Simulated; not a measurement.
# Os2LuSi2, PBE: a self-consistent calculation at fixed positions

Program: an electronic-structure code (development build), plane waves with its own PAW datasets. The cell is strained, with displaced atoms. It was generated, and needn't be a real material.

## Input

Lengths are in Å, energies in eV and positions fractional. Keys for the starting density, mixing and convergence are left out.

```yaml
crystal:
  lattice:
    - [0.019063, 4.088372, -0.073099]
    - [4.128859, 0.019063, 0.022098]
    - [2.048285, 2.138651, -4.727428]
  atoms:
    - { symbol: Os, position: [0.698155, 0.232959, 0.560648] }
    - { symbol: Os, position: [0.265913, 0.695161, 0.530599] }
    - { symbol: Lu, position: [0.011669, 0.993183, 0.070479] }
    - { symbol: Si, position: [0.39773, 0.36824, 0.269305] }
    - { symbol: Si, position: [0.618964, 0.616633, 0.737293] }
kpoints:
  mp_grid: { grid: [5, 5, 4], shift: [0.5, 0.0, 0.0] }
magnetization:
  spin_polarized: false
scf:
  occupations: { method: fermi_dirac }
  lower_state_search: "off"
hamiltonian:
  pseudopotentials: { kind: paw }
  xc: pbe
basis:
  ecutwfc: 420
```

## Result

- Free energy: -38774.3859 eV per cell, -7754.8772 eV per atom (its zero depends on the PAW datasets)
- Energy extrapolated to zero smearing: -38774.3471 eV per cell
- Valence electrons: 65
- k-points at the start of the run: 51
- Spin: not polarised

Electrons near each atom are the smooth valence density's integral over a sphere (radii in Å: Os 1.40, Lu 1.40, Si 1.40). The spheres may overlap, only waves up to 11 Å⁻¹ are summed, and the values aren't ionic charges.

| Atom | Electrons |
|---|---|
| Os 1 | 15.45 |
| Os 2 | 15.46 |
| Lu 3 | 22.93 |
| Si 4 | 4.14 |
| Si 5 | 4.96 |

Long-wave Fourier components of the smooth valence density, as its integral over the cell times exp(-iG·r), in electrons:

| h k l | d, Å | Re | Im |
|---|---|---|---|
| 0 0 1 | 4.699 | -5.65 | -1.85 |
| 1 0 1 | 3.798 | 17.4 | -9.91 |
| 0 1 0 | 3.795 | 14.1 | 0.11 |
| 0 1 1 | 3.765 | 20.2 | -7.90 |
| 1 0 0 | 3.699 | 11.7 | -1.79 |
| 1 1 1 | 2.918 | -0.73 | -8.69 |
| 1 -1 0 | 2.890 | 2.16 | -0.26 |
| 1 0 2 | 2.531 | 9.56 | -12.5 |
| 0 1 -1 | 2.509 | 14.8 | 7.39 |
| 1 -1 1 | 2.499 | 25.8 | -13.5 |
| 1 1 2 | 2.499 | 23.0 | -15.4 |
| 0 1 2 | 2.482 | 6.84 | -9.80 |
| 1 1 0 | 2.459 | 28.6 | 4.25 |
| 1 0 -1 | 2.444 | 18.7 | 7.07 |

This state isn't known to be the ground state.
